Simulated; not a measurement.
# Er4As4Te4, a composed functional: a self-consistent calculation at fixed positions

Program: an electronic-structure code (development build), plane waves with its own PAW datasets. The cell is strained, with displaced atoms. It was generated, and needn't be a real material.

## Input

Lengths are in Å, energies in eV and positions fractional. Keys for the starting density, mixing and convergence are left out.

```yaml
crystal:
  lattice:
    - [7.363766, 0.000965, -0.019526]
    - [0.000519, 4.018322, -0.030497]
    - [-0.025576, -0.074232, 9.614377]
  atoms:
    - { symbol: Er, position: [0.219193, 0.267397, 0.363583] }
    - { symbol: Er, position: [0.275255, 0.731697, 0.87543] }
    - { symbol: Er, position: [0.712591, 0.271502, 0.172442] }
    - { symbol: Er, position: [0.801302, 0.741617, 0.639979] }
    - { symbol: As, position: [0.105235, 0.295759, 0.062226] }
    - { symbol: As, position: [0.41607, 0.713996, 0.570709] }
    - { symbol: As, position: [0.594522, 0.293081, 0.450494] }
    - { symbol: As, position: [0.915871, 0.722778, 0.945674] }
    - { symbol: Te, position: [0.066641, 0.263593, 0.633142] }
    - { symbol: Te, position: [0.392072, 0.767217, 0.169878] }
    - { symbol: Te, position: [0.598769, 0.28665, 0.861833] }
    - { symbol: Te, position: [0.905828, 0.704775, 0.348799] }
kpoints:
  mp_grid: { grid: [3, 5, 2], shift: [0.5, 0.5, 0.0] }
magnetization:
  spin_polarized: false
scf:
  occupations: { method: fermi_dirac }
  lower_state_search: "off"
hamiltonian:
  pseudopotentials: { kind: paw }
  xc: { exchange: rpw86, correlation: vwn5 }
basis:
  ecutwfc: 420
```

## Result

- Free energy: -97009.1171 eV per cell, -8084.0931 eV per atom (its zero depends on the PAW datasets)
- Energy extrapolated to zero smearing: -97008.1082 eV per cell
- Valence electrons: 212
- k-points at the start of the run: 16
- Spin: not polarised

Electrons near each atom are the smooth valence density's integral over a sphere (radii in Å: Er 1.40, As 1.40, Te 1.40). The spheres may overlap, only waves up to 11 Å⁻¹ are summed, and the values aren't ionic charges.

| Atom | Electrons |
|---|---|
| Er 1 | 20.16 |
| Er 2 | 20.11 |
| Er 3 | 20.11 |
| Er 4 | 20.19 |
| As 5 | 14.14 |
| As 6 | 14.09 |
| As 7 | 14.18 |
| As 8 | 14.10 |
| Te 9 | 14.42 |
| Te 10 | 14.37 |
| Te 11 | 14.27 |
| Te 12 | 14.42 |

Long-wave Fourier components of the smooth valence density, as its integral over the cell times exp(-iG·r), in electrons:

| h k l | d, Å | Re | Im |
|---|---|---|---|
| 0 0 1 | 9.613 | -4.09 | -5.07 |
| 1 0 0 | 7.364 | 4.03 | -0.18 |
| 1 0 -1 | 5.861 | 5.43 | -8.87 |
| 1 0 1 | 5.831 | 1.68 | -3.09 |
| 0 0 2 | 4.807 | 6.50 | 1.07 |
| 1 0 -2 | 4.035 | -18.8 | -5.24 |
| 0 1 0 | 4.018 | -23.9 | 0.34 |
| 1 0 2 | 4.015 | 24.9 | -10.3 |
| 0 1 -1 | 3.728 | 33.2 | 4.09 |
| 0 1 1 | 3.687 | -30.8 | 5.23 |
| 2 0 0 | 3.682 | -22.5 | 1.94 |
| 1 1 0 | 3.527 | 0.81 | 0.47 |
| 1 -1 0 | 3.527 | -3.95 | -4.96 |
| 2 0 -1 | 3.444 | 0.92 | -11.5 |

This state isn't known to be the ground state.
